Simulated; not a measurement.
# Ba15O16, r2SCAN: a self-consistent calculation at fixed positions

Program: an electronic-structure code (development build), plane waves with its own PAW datasets. The cell is a crystal's, with a point defect. It was generated, and needn't be a real material.

## Input

Lengths are in Å, energies in eV and positions fractional. Keys for the starting density, mixing and convergence are left out.

```yaml
crystal:
  lattice:
    - [-5.48479844, 5.48479844, 5.48479844]
    - [5.48479844, -5.48479844, 5.48479844]
    - [5.48479844, 5.48479844, -5.48479844]
  atoms:
    - { symbol: Ba, position: [0.0, 0.25, 0.75] }
    - { symbol: Ba, position: [0.0, 0.5, 0.5] }
    - { symbol: Ba, position: [0.0, 0.75, 0.25] }
    - { symbol: Ba, position: [0.25, 0.0, 0.75] }
    - { symbol: Ba, position: [0.25, 0.25, 0.5] }
    - { symbol: Ba, position: [0.25, 0.5, 0.25] }
    - { symbol: Ba, position: [0.25, 0.75, 0.0] }
    - { symbol: Ba, position: [0.5, 0.0, 0.5] }
    - { symbol: Ba, position: [0.5, 0.25, 0.25] }
    - { symbol: Ba, position: [0.5, 0.5, 0.0] }
    - { symbol: Ba, position: [0.5, 0.75, 0.75] }
    - { symbol: Ba, position: [0.75, 0.0, 0.25] }
    - { symbol: Ba, position: [0.75, 0.25, 0.0] }
    - { symbol: Ba, position: [0.75, 0.5, 0.75] }
    - { symbol: Ba, position: [0.75, 0.75, 0.5] }
    - { symbol: O, position: [0.5, 0.5, 0.5] }
    - { symbol: O, position: [0.5, 0.75, 0.25] }
    - { symbol: O, position: [0.5, 0.0, 0.0] }
    - { symbol: O, position: [0.5, 0.25, 0.75] }
    - { symbol: O, position: [0.75, 0.5, 0.25] }
    - { symbol: O, position: [0.742313422, 0.742313422, 0.0], spin: 0.3333 }
    - { symbol: O, position: [0.742313422, 0.0, 0.742313422], spin: 0.3333 }
    - { symbol: O, position: [0.75, 0.25, 0.5] }
    - { symbol: O, position: [0.0, 0.5, 0.0] }
    - { symbol: O, position: [0.0, 0.742313422, 0.742313422], spin: 0.3333 }
    - { symbol: O, position: [0.0, 0.0, 0.5] }
    - { symbol: O, position: [0.0, 0.257686578, 0.257686578], spin: 0.3333 }
    - { symbol: O, position: [0.25, 0.5, 0.75] }
    - { symbol: O, position: [0.25, 0.75, 0.5] }
    - { symbol: O, position: [0.257686578, 0.0, 0.257686578], spin: 0.3333 }
    - { symbol: O, position: [0.257686578, 0.257686578, 0.0], spin: 0.3333 }
kpoints:
  mp_grid: { grid: [3, 3, 3], shift: [0.0, 0.0, 0.0] }
magnetization:
  spin_polarized: true
scf:
  occupations: { method: fermi_dirac, width: 0.0354 }
hamiltonian:
  pseudopotentials: { kind: paw }
  xc: r2scan
basis:
  ecutwfc: 500
```

## Result

- Free energy: -98603.2779 eV per cell, -3180.7509 eV per atom (its zero depends on the PAW datasets)
- Energy extrapolated to zero smearing: -98603.2579 eV per cell
- Valence electrons: 246
- k-points at the start of the run: 4
- Spin: collinear

Electrons near each atom are the smooth valence density's integral over a sphere (radii in Å: Ba 1.40, O 0.95). The spheres may overlap, only waves up to 11 Å⁻¹ are summed, and the values aren't ionic charges. The spin moments are the program's own, from other spheres that don't overlap.

| Atom | Electrons | Spin moment, μB |
|---|---|---|
| Ba 1 | 7.42 | 0.00 |
| Ba 2 | 7.43 | 0.02 |
| Ba 3 | 7.42 | 0.00 |
| Ba 4 | 7.42 | 0.00 |
| Ba 5 | 7.42 | 0.00 |
| Ba 6 | 7.42 | 0.00 |
| Ba 7 | 7.42 | 0.00 |
| Ba 8 | 7.43 | 0.02 |
| Ba 9 | 7.42 | 0.00 |
| Ba 10 | 7.43 | 0.02 |
| Ba 11 | 7.42 | 0.00 |
| Ba 12 | 7.42 | 0.00 |
| Ba 13 | 7.42 | 0.00 |
| Ba 14 | 7.42 | 0.00 |
| Ba 15 | 7.42 | 0.00 |
| O 16 | 5.63 | 0.01 |
| O 17 | 5.63 | 0.02 |
| O 18 | 5.63 | 0.01 |
| O 19 | 5.63 | 0.02 |
| O 20 | 5.63 | 0.02 |
| O 21 | 5.56 | 0.31 |
| O 22 | 5.56 | 0.31 |
| O 23 | 5.63 | 0.02 |
| O 24 | 5.63 | 0.01 |
| O 25 | 5.56 | 0.31 |
| O 26 | 5.63 | 0.01 |
| O 27 | 5.56 | 0.31 |
| O 28 | 5.63 | 0.02 |
| O 29 | 5.63 | 0.02 |
| O 30 | 5.56 | 0.31 |
| O 31 | 5.56 | 0.31 |

Long-wave Fourier components of the smooth valence density, as its integral over the cell times exp(-iG·r), in electrons:

| h k l | d, Å | Re | Im |
|---|---|---|---|
| 0 0 1 | 7.757 | -9.35 | 0.00 |
| 0 1 0 | 7.757 | -9.35 | 0.00 |
| 0 1 -1 | 7.757 | -9.35 | 0.00 |
| 1 0 0 | 7.757 | -9.35 | 0.00 |
| 1 0 -1 | 7.757 | -9.35 | 0.00 |
| 1 -1 0 | 7.757 | -9.35 | 0.00 |
| 1 1 -1 | 5.485 | -6.87 | 0.00 |
| 1 -1 1 | 5.485 | -6.87 | 0.00 |
| 1 -1 -1 | 5.485 | -6.87 | 0.00 |
| 0 1 1 | 4.478 | -6.74 | 0.00 |
| 0 1 -2 | 4.478 | -6.74 | 0.00 |
| 1 0 1 | 4.478 | -6.74 | 0.00 |
| 1 0 -2 | 4.478 | -6.74 | 0.00 |
| 1 -2 0 | 4.478 | -6.74 | 0.00 |

This state isn't known to be the ground state.
